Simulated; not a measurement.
# O8Re2Bi2, PBEsol with spin-orbit coupling: a self-consistent calculation at fixed positions

Program: an electronic-structure code (development build), plane waves with its own PAW datasets. The cell matches entry 1522924 of the Crystallography Open Database, at 1.016 times its volume per atom.

## Input

Lengths are in Å, energies in eV and positions fractional. Keys for the starting density, mixing and convergence are left out.

```yaml
crystal:
  lattice:
    - [3.859267, 0.0, 0.0]
    - [1.929634, -7.496368, 0.0]
    - [0.0, 0.0, -5.563216]
  atoms:
    - { symbol: O, position: [0.188, 0.624, 0.515] }
    - { symbol: O, position: [0.812, 0.376, 0.015] }
    - { symbol: O, position: [0.812, 0.376, 0.485] }
    - { symbol: O, position: [0.188, 0.624, 0.985] }
    - { symbol: Re, position: [0.0839, 0.8322, 0.75] }
    - { symbol: Re, position: [0.9161, 0.1678, 0.25] }
    - { symbol: Bi, position: [0.312, 0.376, 0.75] }
    - { symbol: Bi, position: [0.688, 0.624, 0.25] }
    - { symbol: O, position: [0.591, 0.818, 0.75] }
    - { symbol: O, position: [0.409, 0.182, 0.25] }
    - { symbol: O, position: [0.0, 0.0, 0.0] }
    - { symbol: O, position: [0.0, 0.0, 0.5] }
kpoints:
  mp_grid: { grid: [5, 3, 3], shift: [0.5, 0.5, 0.0] }
magnetization:
  noncollinear: true
  spin_orbit: true
scf:
  occupations: { method: cold, width: 0.0765 }
hamiltonian:
  pseudopotentials: { kind: paw_fr }
  xc: pbesol
basis:
  ecutwfc: 420
```

## Result

- Free energy: -50576.8181 eV per cell, -4214.7348 eV per atom (its zero depends on the PAW datasets)
- Energy extrapolated to zero smearing: -50576.8154 eV per cell
- Valence electrons: 108
- k-points at the start of the run: 16
- Spin: spinor wavefunctions, with every site's spin moment under 0.01 μB

Electrons near each atom are the smooth valence density's integral over a sphere (radii in Å: O 0.95, Re 1.40, Bi 1.40). The spheres may overlap, only waves up to 11 Å⁻¹ are summed, and the values aren't ionic charges.

| Atom | Electrons |
|---|---|
| O 1 | 5.67 |
| O 2 | 5.67 |
| O 3 | 5.67 |
| O 4 | 5.67 |
| Re 5 | 14.54 |
| Re 6 | 14.54 |
| Bi 7 | 12.69 |
| Bi 8 | 12.69 |
| O 9 | 5.73 |
| O 10 | 5.73 |
| O 11 | 5.78 |
| O 12 | 5.78 |

Long-wave Fourier components of the smooth valence density, as its integral over the cell times exp(-iG·r), in electrons:

| h k l | d, Å | Re | Im |
|---|---|---|---|
| 0 1 0 | 7.496 | -5.70 | 0.00 |
| 0 1 1 | 4.467 | -14.9 | 0.00 |
| 0 1 -1 | 4.467 | 14.9 | 0.00 |
| 0 2 0 | 3.748 | -6.15 | 0.00 |
| 1 1 0 | 3.737 | 18.7 | 0.00 |
| 1 0 0 | 3.737 | 18.7 | 0.00 |
| 0 2 1 | 3.108 | -35.7 | 0.00 |
| 0 2 -1 | 3.108 | 35.7 | 0.00 |
| 1 0 1 | 3.102 | 20.1 | 0.00 |
| 1 0 -1 | 3.102 | -20.1 | 0.00 |
| 1 1 1 | 3.102 | -20.1 | 0.00 |
| 1 1 -1 | 3.102 | 20.1 | 0.00 |
| 1 2 0 | 3.054 | 8.19 | 0.00 |
| 1 -1 0 | 3.054 | 8.19 | 0.00 |

This state isn't known to be the ground state.
